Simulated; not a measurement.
# ClLuO4Bi2, PBE: a self-consistent calculation at fixed positions

Program: an electronic-structure code (development build), plane waves with its own PAW datasets. The cell is a slab in vacuum. It was generated, and needn't be a real material.

## Input

Lengths are in Å, energies in eV and positions fractional. Keys for the starting density, mixing and convergence are left out.

```yaml
crystal:
  lattice:
    - [3.749823, 0.0, 0.0]
    - [-0.04638, 3.875327, 0.0]
    - [0.0, 0.0, 24.33865853]
  atoms:
    - { symbol: Cl, position: [0.036438, 0.999022, 0.47466585] }
    - { symbol: Lu, position: [0.063482, 0.986324, 0.65076136] }
    - { symbol: O, position: [0.554418, 0.99869, 0.59647628] }
    - { symbol: O, position: [0.053883, 0.493262, 0.59582394] }
    - { symbol: O, position: [0.505023, 0.000563, 0.34923864] }
    - { symbol: O, position: [0.00517, 0.491741, 0.35311166] }
    - { symbol: Bi, position: [0.550923, 0.493968, 0.55051338] }
    - { symbol: Bi, position: [0.517123, 0.505224, 0.39499135] }
kpoints:
  mp_grid: { grid: [5, 5, 1], shift: [0.0, 0.5, 0.0] }
magnetization:
  spin_polarized: false
scf:
  occupations: { method: fermi_dirac }
  lower_state_search: "off"
hamiltonian:
  pseudopotentials: { kind: paw }
  xc: pbe
efield:
  axis: 3
  dipole_correction: true
basis:
  ecutwfc: 420
```

## Result

- Free energy: -42873.0047 eV per cell, -5359.1256 eV per atom (its zero depends on the PAW datasets)
- Energy extrapolated to zero smearing: -42872.9191 eV per cell
- Valence electrons: 86
- k-points at the start of the run: 13
- Spin: not polarised

Electrons near each atom are the smooth valence density's integral over a sphere (radii in Å: Cl 1.28, Lu 1.40, O 0.95, Bi 1.40). The spheres may overlap, only waves up to 11 Å⁻¹ are summed, and the values aren't ionic charges.

| Atom | Electrons |
|---|---|
| Cl 1 | 6.19 |
| Lu 2 | 22.76 |
| O 3 | 5.72 |
| O 4 | 5.74 |
| O 5 | 5.41 |
| O 6 | 5.50 |
| Bi 7 | 12.78 |
| Bi 8 | 12.84 |

Long-wave Fourier components of the smooth valence density, as its integral over the cell times exp(-iG·r), in electrons:

| h k l | d, Å | Re | Im |
|---|---|---|---|
| 0 0 1 | 24.339 | -63.9 | 11.7 |
| 0 0 2 | 12.169 | 14.3 | -15.2 |
| 0 0 3 | 8.113 | 27.8 | 10.1 |
| 0 0 4 | 6.085 | -37.7 | -2.77 |
| 0 0 5 | 4.868 | 18.1 | 0.07 |
| 0 0 6 | 4.056 | 7.58 | -3.12 |
| 0 1 0 | 3.875 | 4.47 | 1.19 |
| 0 1 1 | 3.827 | -0.02 | 17.0 |
| 0 1 -1 | 3.827 | 2.28 | -18.2 |
| 1 0 0 | 3.750 | 3.51 | -4.40 |
| 1 0 1 | 3.706 | 6.74 | 18.1 |
| 1 0 -1 | 3.706 | -4.21 | -14.7 |
| 0 1 2 | 3.693 | -10.8 | -20.8 |
| 0 1 -2 | 3.693 | -13.1 | 19.5 |

This state isn't known to be the ground state.
